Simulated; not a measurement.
# TeBi2Br6, r2SCAN: a self-consistent calculation at fixed positions

Program: an electronic-structure code (development build), plane waves with its own PAW datasets. The cell is a known structure type with other elements put in, at an estimated volume. It was generated, and needn't be a real material.

## Input

Lengths are in Å, energies in eV and positions fractional. Keys for the starting density, mixing and convergence are left out.

```yaml
crystal:
  lattice:
    - [0.0, 5.26306, 5.26306]
    - [5.26306, 0.0, 5.26306]
    - [5.26306, 5.26306, 0.0]
  atoms:
    - { symbol: Te, position: [0.0, 0.0, 0.0] }
    - { symbol: Bi, position: [0.25, 0.25, 0.25] }
    - { symbol: Bi, position: [0.75, 0.75, 0.75] }
    - { symbol: Br, position: [0.755, 0.245, 0.245] }
    - { symbol: Br, position: [0.245, 0.755, 0.245] }
    - { symbol: Br, position: [0.245, 0.755, 0.755] }
    - { symbol: Br, position: [0.755, 0.245, 0.755] }
    - { symbol: Br, position: [0.245, 0.245, 0.755] }
    - { symbol: Br, position: [0.755, 0.755, 0.245] }
kpoints:
  mp_grid: { grid: [3, 3, 3], shift: [0.0, 0.0, 0.0] }
magnetization:
  spin_polarized: false
scf:
  occupations: { method: fermi_dirac }
  lower_state_search: "off"
hamiltonian:
  pseudopotentials: { kind: paw }
  xc: r2scan
basis:
  ecutwfc: 500
```

## Result

- Free energy: -48573.1657 eV per cell, -5397.0184 eV per atom (its zero depends on the PAW datasets)
- Energy extrapolated to zero smearing: -48573.0052 eV per cell
- Valence electrons: 88
- k-points at the start of the run: 4
- Spin: not polarised

Electrons near each atom are the smooth valence density's integral over a sphere (radii in Å: Te 1.40, Bi 1.40, Br 1.40). The spheres may overlap, only waves up to 11 Å⁻¹ are summed, and the values aren't ionic charges.

| Atom | Electrons |
|---|---|
| Te 1 | 14.06 |
| Bi 2 | 12.53 |
| Bi 3 | 12.53 |
| Br 4 | 6.08 |
| Br 5 | 6.08 |
| Br 6 | 6.08 |
| Br 7 | 6.08 |
| Br 8 | 6.08 |
| Br 9 | 6.08 |

Long-wave Fourier components of the smooth valence density, as its integral over the cell times exp(-iG·r), in electrons:

| h k l | d, Å | Re | Im |
|---|---|---|---|
| 0 0 1 | 6.077 | 14.6 | 0.00 |
| 0 1 0 | 6.077 | 14.6 | 0.00 |
| 1 0 0 | 6.077 | 14.6 | 0.00 |
| 1 1 1 | 6.077 | 14.6 | 0.00 |
| 0 1 1 | 5.263 | -0.05 | 0.00 |
| 1 0 1 | 5.263 | -0.05 | 0.00 |
| 1 1 0 | 5.263 | -0.05 | 0.00 |
| 0 1 -1 | 3.721 | 21.8 | 0.00 |
| 1 0 -1 | 3.721 | 21.8 | 0.00 |
| 1 1 2 | 3.721 | 21.8 | 0.00 |
| 1 2 1 | 3.721 | 21.8 | 0.00 |
| 1 -1 0 | 3.721 | 21.8 | 0.00 |
| 2 1 1 | 3.721 | 21.8 | 0.00 |
| 0 1 2 | 3.174 | 9.45 | 0.00 |

This state isn't known to be the ground state.
